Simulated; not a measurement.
# Lu2O6B2, a composed functional: a self-consistent calculation at fixed positions

Program: an electronic-structure code (development build), plane waves with its own PAW datasets. The cell is a slab in vacuum. It was generated, and needn't be a real material.

## Input

Lengths are in Å, energies in eV and positions fractional. Keys for the starting density, mixing and convergence are left out.

```yaml
crystal:
  lattice:
    - [6.20623, 0.0, 0.0]
    - [-0.143176, 4.99085, 0.0]
    - [0.0, 0.0, 19.99120695]
  atoms:
    - { symbol: Lu, position: [0.264471, 0.392153, 0.57261923] }
    - { symbol: Lu, position: [0.744744, 0.851102, 0.57481307] }
    - { symbol: O, position: [0.930159, 0.218263, 0.53280867] }
    - { symbol: O, position: [0.78136, 0.295353, 0.42518694] }
    - { symbol: O, position: [0.875379, 0.674903, 0.47839844] }
    - { symbol: O, position: [0.281582, 0.089034, 0.43258343] }
    - { symbol: O, position: [0.430105, 0.027876, 0.53468225] }
    - { symbol: O, position: [0.342047, 0.630465, 0.48063632] }
    - { symbol: B, position: [0.853068, 0.426406, 0.47815824] }
    - { symbol: B, position: [0.34908, 0.903881, 0.48133462] }
kpoints:
  mp_grid: { grid: [3, 4, 1], shift: [0.5, 0.0, 0.0] }
magnetization:
  spin_polarized: false
scf:
  occupations: { method: cold, width: 0.0361 }
  lower_state_search: "off"
hamiltonian:
  pseudopotentials: { kind: paw }
  xc: { exchange: r2scan, correlation: pbe }
efield:
  axis: 3
  dipole_correction: true
basis:
  ecutwfc: 500
```

## Result

- Free energy: -33206.7458 eV per cell, -3320.6746 eV per atom (its zero depends on the PAW datasets)
- Energy extrapolated to zero smearing: -33206.7465 eV per cell
- Valence electrons: 92
- k-points at the start of the run: 7
- Spin: not polarised

Electrons near each atom are the smooth valence density's integral over a sphere (radii in Å: Lu 1.40, O 0.95, B 1.15). The spheres may overlap, only waves up to 11 Å⁻¹ are summed, and the values aren't ionic charges.

| Atom | Electrons |
|---|---|
| Lu 1 | 22.69 |
| Lu 2 | 22.66 |
| O 3 | 5.70 |
| O 4 | 5.67 |
| O 5 | 5.93 |
| O 6 | 5.58 |
| O 7 | 5.95 |
| O 8 | 5.82 |
| B 9 | 5.56 |
| B 10 | 5.43 |

Long-wave Fourier components of the smooth valence density, as its integral over the cell times exp(-iG·r), in electrons:

| h k l | d, Å | Re | Im |
|---|---|---|---|
| 0 0 1 | 19.991 | -84.2 | 16.8 |
| 0 0 2 | 9.996 | 63.2 | -28.9 |
| 0 0 3 | 6.664 | -34.9 | 33.6 |
| 1 0 0 | 6.204 | -1.84 | -0.72 |
| 1 0 1 | 5.925 | 1.47 | -0.59 |
| 1 0 -1 | 5.925 | 1.59 | 2.54 |
| 1 0 2 | 5.271 | -0.64 | 1.10 |
| 1 0 -2 | 5.271 | -0.78 | -4.31 |
| 0 0 4 | 4.998 | 6.39 | -30.7 |
| 0 1 0 | 4.991 | -0.81 | -1.61 |
| 0 1 1 | 4.842 | -2.25 | 0.61 |
| 0 1 -1 | 4.842 | 3.77 | 1.83 |
| 1 0 3 | 4.541 | -0.37 | -0.90 |
| 1 0 -3 | 4.541 | -0.32 | 5.49 |

This state isn't known to be the ground state.
